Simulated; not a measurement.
# Na2As4In2K4, PBE: a self-consistent calculation at fixed positions

Program: an electronic-structure code (development build), plane waves with its own PAW datasets. The cell is strained, with displaced atoms. It was generated, and needn't be a real material.

## Input

Lengths are in Å, energies in eV and positions fractional. Keys for the starting density, mixing and convergence are left out.

```yaml
crystal:
  lattice:
    - [0.055458, 0.010152, 7.001343]
    - [6.860759, 0.002035, 0.055359]
    - [3.404948, 7.724512, -3.46155]
  atoms:
    - { symbol: Na, position: [0.224135, 0.009505, 0.997528] }
    - { symbol: Na, position: [0.784496, 0.992851, 0.971342] }
    - { symbol: As, position: [0.579496, 0.65289, 0.180916] }
    - { symbol: As, position: [0.432091, 0.364079, 0.795421] }
    - { symbol: As, position: [0.933085, 0.784207, 0.81604] }
    - { symbol: As, position: [0.121882, 0.180646, 0.210991] }
    - { symbol: In, position: [0.742648, 0.507004, 0.974952] }
    - { symbol: In, position: [0.259371, 0.522737, 0.976863] }
    - { symbol: K, position: [0.838658, 0.428477, 0.644759] }
    - { symbol: K, position: [0.194027, 0.568459, 0.357437] }
    - { symbol: K, position: [0.703739, 0.060701, 0.344982] }
    - { symbol: K, position: [0.323842, 0.947134, 0.617308] }
kpoints:
  mp_grid: { grid: [3, 3, 3], shift: [0.0, 0.0, 0.0] }
magnetization:
  spin_polarized: false
scf:
  occupations: { method: fermi_dirac }
  lower_state_search: "off"
hamiltonian:
  pseudopotentials: { kind: paw }
  xc: pbe
basis:
  ecutwfc: 420
```

## Result

- Free energy: -39749.2131 eV per cell, -3312.4344 eV per atom (its zero depends on the PAW datasets)
- Energy extrapolated to zero smearing: -39749.2045 eV per cell
- Valence electrons: 140
- k-points at the start of the run: 14
- Spin: not polarised

Electrons near each atom are the smooth valence density's integral over a sphere (radii in Å: Na 1.40, As 1.40, In 1.40, K 1.40). The spheres may overlap, only waves up to 11 Å⁻¹ are summed, and the values aren't ionic charges.

| Atom | Electrons |
|---|---|
| Na 1 | 8.33 |
| Na 2 | 8.33 |
| As 3 | 13.93 |
| As 4 | 13.99 |
| As 5 | 14.17 |
| As 6 | 13.93 |
| In 7 | 11.44 |
| In 8 | 11.49 |
| K 9 | 7.83 |
| K 10 | 7.83 |
| K 11 | 7.82 |
| K 12 | 7.84 |

Long-wave Fourier components of the smooth valence density, as the integral over the cell of the density times exp(-iG·r), in electrons:

| h k l | d, Å | Re | Im |
|---|---|---|---|
| 0 0 1 | 7.729 | 38.8 | 3.84 |
| 1 0 0 | 6.384 | 0.79 | -3.33 |
| 1 0 -1 | 6.370 | 4.85 | 0.77 |
| 0 1 1 | 6.272 | -13.4 | -1.33 |
| 0 1 0 | 6.269 | -13.6 | 3.33 |
| 1 1 0 | 4.939 | 2.05 | -0.27 |
| 1 -1 -1 | 4.861 | -7.07 | 1.44 |
| 1 1 1 | 4.167 | -22.0 | 3.04 |
| 1 1 -1 | 4.157 | 29.6 | -1.35 |
| 1 0 1 | 4.155 | -3.47 | 3.39 |
| 1 0 -2 | 4.144 | 5.05 | -5.39 |
| 0 1 2 | 4.121 | -0.30 | 2.83 |
| 0 1 -1 | 4.119 | -3.85 | 11.3 |
| 1 -1 0 | 4.118 | 25.6 | -3.45 |

This state isn't known to be the ground state.
